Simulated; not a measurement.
# Ba4O12Mn2W2, PBE: a self-consistent calculation at fixed positions

Program: an electronic-structure code (development build), plane waves with its own PAW datasets. The cell is disordered. It was generated, and needn't be a real material.

## Input

Lengths are in Å, energies in eV and positions fractional. Keys for the starting density, mixing and convergence are left out.

```yaml
crystal:
  lattice:
    - [6.719385, -0.756586, 0.654618]
    - [1.249596, 7.258991, 0.447656]
    - [0.85584, -0.165776, 6.069173]
  atoms:
    - { symbol: Ba, position: [0.352399, 0.716351, 0.459949] }
    - { symbol: Ba, position: [0.682896, 0.351513, 0.985217] }
    - { symbol: Ba, position: [0.054881, 0.104933, 0.618091] }
    - { symbol: Ba, position: [0.984143, 0.501178, 0.300095] }
    - { symbol: O, position: [0.465241, 0.098583, 0.917094] }
    - { symbol: O, position: [0.002531, 0.571572, 0.853806] }
    - { symbol: O, position: [0.502361, 0.981413, 0.200864] }
    - { symbol: O, position: [0.163666, 0.694386, 0.950465] }
    - { symbol: O, position: [0.920254, 0.780316, 0.94725] }
    - { symbol: O, position: [0.561812, 0.561886, 0.704326] }
    - { symbol: O, position: [0.766568, 0.921443, 0.53802] }
    - { symbol: O, position: [0.298731, 0.309587, 0.09559] }
    - { symbol: O, position: [0.788195, 0.008344, 0.988707] }
    - { symbol: O, position: [0.642877, 0.394119, 0.537036] }
    - { symbol: O, position: [0.074591, 0.274358, 0.973904] }
    - { symbol: O, position: [0.919057, 0.695541, 0.650801] }
    - { symbol: Mn, position: [0.547202, 0.154604, 0.43807] }
    - { symbol: Mn, position: [0.341004, 0.361186, 0.741972] }
    - { symbol: W, position: [0.539418, 0.795923, 0.919708] }
    - { symbol: W, position: [0.163276, 0.994445, 0.107564] }
kpoints:
  mp_grid: { grid: [3, 3, 3], shift: [0.5, 0.0, 0.0] }
magnetization:
  spin_polarized: false
scf:
  occupations: { method: fermi_dirac }
  lower_state_search: "off"
hamiltonian:
  pseudopotentials: { kind: paw }
  xc: pbe
basis:
  ecutwfc: 420
```

## Result

- Free energy: -59143.6923 eV per cell, -2957.1846 eV per atom (its zero depends on the PAW datasets)
- Energy extrapolated to zero smearing: -59143.3152 eV per cell
- Valence electrons: 170
- k-points at the start of the run: 14
- Spin: not polarised

Electrons near each atom are the smooth valence density's integral over a sphere (radii in Å: Ba 1.40, O 0.95, Mn 1.40, W 1.40). The spheres may overlap, only waves up to 11 Å⁻¹ are summed, and the values aren't ionic charges.

| Atom | Electrons |
|---|---|
| Ba 1 | 7.50 |
| Ba 2 | 7.54 |
| Ba 3 | 7.50 |
| Ba 4 | 7.49 |
| O 5 | 5.50 |
| O 6 | 5.52 |
| O 7 | 5.53 |
| O 8 | 5.50 |
| O 9 | 5.44 |
| O 10 | 5.66 |
| O 11 | 5.40 |
| O 12 | 5.52 |
| O 13 | 5.46 |
| O 14 | 5.59 |
| O 15 | 5.59 |
| O 16 | 5.45 |
| Mn 17 | 14.23 |
| Mn 18 | 14.46 |
| W 19 | 11.99 |
| W 20 | 12.01 |

Long-wave Fourier components of the smooth valence density, as the integral over the cell of the density times exp(-iG·r), in electrons:

| h k l | d, Å | Re | Im |
|---|---|---|---|
| 0 1 0 | 7.357 | 7.06 | -7.22 |
| 1 0 0 | 6.592 | -15.1 | -6.62 |
| 0 0 1 | 5.952 | 19.0 | 19.5 |
| 1 0 1 | 5.042 | 9.25 | -14.1 |
| 1 1 0 | 5.041 | -14.2 | 17.2 |
| 1 -1 0 | 4.788 | 1.78 | -10.4 |
| 0 1 1 | 4.729 | 1.93 | -11.0 |
| 0 1 -1 | 4.532 | 11.6 | 25.4 |
| 1 1 1 | 4.316 | -20.0 | -9.26 |
| 1 -1 1 | 4.019 | -2.43 | 28.3 |
| 1 0 -1 | 3.979 | 13.9 | -10.1 |
| 0 2 0 | 3.679 | -3.22 | 2.14 |
| 1 1 -1 | 3.504 | 0.54 | -9.74 |
| 1 -1 -1 | 3.497 | 7.00 | -16.9 |

This state isn't known to be the ground state. Spin polarisation was switched off, and a magnetic state may lie much lower.
